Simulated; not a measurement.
# Ru2O4, PBE with spin-orbit coupling: a self-consistent calculation at fixed positions

Program: an electronic-structure code (development build), plane waves with its own PAW datasets. The cell is strained, with displaced atoms. It was generated, and needn't be a real material.

## Input

Lengths are in Å, energies in eV and positions fractional. Keys for the starting density, mixing and convergence are left out.

```yaml
crystal:
  lattice:
    - [4.515546, -0.008512, 0.01621]
    - [-0.008512, 4.539834, 0.10279]
    - [0.011211, 0.07109, 3.134795]
  atoms:
    - { symbol: Ru, position: [0.00625, 0.96674, 0.003015], spin: 2, spin_axis: [0.00358, 0.02267, 0.99974] }
    - { symbol: Ru, position: [0.480367, 0.502059, 0.545785], spin: 2, spin_axis: [0.00358, 0.02267, 0.99974] }
    - { symbol: O, position: [0.327627, 0.312829, 0.983616] }
    - { symbol: O, position: [0.207591, 0.769947, 0.463673] }
    - { symbol: O, position: [0.697337, 0.66628, 0.022934] }
    - { symbol: O, position: [0.820306, 0.20673, 0.452719] }
kpoints:
  mp_grid: { grid: [4, 4, 6], shift: [0.0, 0.5, 0.0] }
magnetization:
  noncollinear: true
  spin_orbit: true
scf:
  occupations: { method: methfessel_paxton, width: 0.0125 }
hamiltonian:
  pseudopotentials: { kind: paw_fr }
  xc: pbe
basis:
  ecutwfc: 420
```

## Result

- Free energy: -14024.8507 eV per cell, -2337.4751 eV per atom (its zero depends on the PAW datasets)
- Energy extrapolated to zero smearing: -14024.8507 eV per cell
- Valence electrons: 56
- k-points at the start of the run: 96
- Spin: spinor wavefunctions, with every site's spin moment under 0.01 μB

Electrons near each atom are the smooth valence density's integral over a sphere (radii in Å: Ru 1.40, O 0.95). The spheres may overlap, only waves up to 11 Å⁻¹ are summed, and the values aren't ionic charges.

| Atom | Electrons |
|---|---|
| Ru 1 | 15.49 |
| Ru 2 | 16.51 |
| O 3 | 5.82 |
| O 4 | 5.85 |
| O 5 | 5.74 |
| O 6 | 5.62 |

Long-wave Fourier components of the smooth valence density, as the integral over the cell of the density times exp(-iG·r), in electrons:

| h k l | d, Å | Re | Im |
|---|---|---|---|
| 0 1 0 | 4.536 | -2.80 | 2.54 |
| 1 0 0 | 4.515 | -0.39 | -1.92 |
| 1 -1 0 | 3.207 | 21.0 | -1.11 |
| 1 1 0 | 3.194 | 22.8 | 2.71 |
| 0 0 1 | 3.132 | 0.69 | 0.05 |
| 0 1 1 | 2.634 | 11.8 | -1.60 |
| 1 0 1 | 2.583 | 11.6 | -2.03 |
| 1 0 -1 | 2.565 | 8.77 | 4.34 |
| 0 1 -1 | 2.525 | 9.98 | 3.86 |
| 1 1 1 | 2.279 | -11.7 | 0.74 |
| 1 -1 -1 | 2.271 | 12.7 | -7.81 |
| 0 2 0 | 2.268 | 2.91 | 1.20 |
| 2 0 0 | 2.258 | 3.86 | 2.82 |
| 1 -1 1 | 2.211 | 12.2 | -1.28 |

This state isn't known to be the ground state.
